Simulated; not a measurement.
# Rb2TaF6, revPBE with spin-orbit coupling: a self-consistent calculation at fixed positions

Program: an electronic-structure code (development build), plane waves with its own PAW datasets. The cell is a known structure type with other elements put in, then strained and with its atoms displaced. It was generated, and needn't be a real material.

## Input

Lengths are in Å, energies in eV and positions fractional. Keys for the starting density, mixing and convergence are left out.

```yaml
crystal:
  lattice:
    - [-0.020179, 4.4722, 4.381231]
    - [4.064807, 0.06769, 4.293363]
    - [4.141454, 4.460979, -0.008957]
  atoms:
    - { symbol: Rb, position: [0.259778, 0.231535, 0.254544] }
    - { symbol: Rb, position: [0.777711, 0.74652, 0.737119] }
    - { symbol: Ta, position: [0.995514, 0.00224, 0.99969] }
    - { symbol: F, position: [0.770295, 0.227917, 0.251047] }
    - { symbol: F, position: [0.244048, 0.780297, 0.216545] }
    - { symbol: F, position: [0.254561, 0.748092, 0.774766] }
    - { symbol: F, position: [0.754919, 0.215522, 0.779584] }
    - { symbol: F, position: [0.211086, 0.252099, 0.760818] }
    - { symbol: F, position: [0.769448, 0.77076, 0.241712] }
kpoints:
  mp_grid: { grid: [4, 4, 4], shift: [0.5, 0.0, 0.0] }
magnetization:
  noncollinear: true
  spin_orbit: true
scf:
  occupations: { method: gaussian, width: 0.0987 }
hamiltonian:
  pseudopotentials: { kind: paw_fr }
  xc: revpbe
basis:
  ecutwfc: 420
```

## Result

- Free energy: -21377.7513 eV per cell, -2375.3057 eV per atom (its zero depends on the PAW datasets)
- Energy extrapolated to zero smearing: -21377.7163 eV per cell
- Valence electrons: 73
- k-points at the start of the run: 32
- Spin: spinor wavefunctions, with every site's spin moment under 0.01 μB

Electrons near each atom are the smooth valence density's integral over a sphere (radii in Å: Rb 1.40, Ta 1.40, F 0.96). The spheres may overlap, only waves up to 11 Å⁻¹ are summed, and the values aren't ionic charges.

| Atom | Electrons |
|---|---|
| Rb 1 | 7.47 |
| Rb 2 | 7.48 |
| Ta 3 | 11.65 |
| F 4 | 6.73 |
| F 5 | 6.72 |
| F 6 | 6.73 |
| F 7 | 6.72 |
| F 8 | 6.73 |
| F 9 | 6.74 |

Long-wave Fourier components of the smooth valence density, as its integral over the cell times exp(-iG·r), in electrons:

| h k l | d, Å | Re | Im |
|---|---|---|---|
| 1 0 0 | 4.998 | 13.7 | 0.26 |
| 0 0 1 | 4.985 | 13.1 | -0.06 |
| 1 1 1 | 4.964 | 12.7 | 0.01 |
| 0 1 0 | 4.864 | 14.1 | -0.05 |
| 1 0 1 | 4.432 | 9.67 | -0.16 |
| 1 1 0 | 4.340 | 9.87 | 1.00 |
| 0 1 1 | 4.112 | 9.78 | -1.80 |
| 2 1 1 | 3.130 | 4.82 | -3.56 |
| 0 1 -1 | 3.073 | 4.88 | 2.71 |
| 1 1 2 | 3.035 | 4.51 | 1.21 |
| 1 0 -1 | 3.020 | 4.15 | -1.91 |
| 1 -1 0 | 2.994 | 4.03 | 1.96 |
| 1 2 1 | 2.951 | 3.95 | 1.89 |
| 2 1 2 | 2.666 | 7.53 | -0.07 |

A later search on this cell and these settings reached a state 27 meV per atom lower, so the state above isn't the ground state.
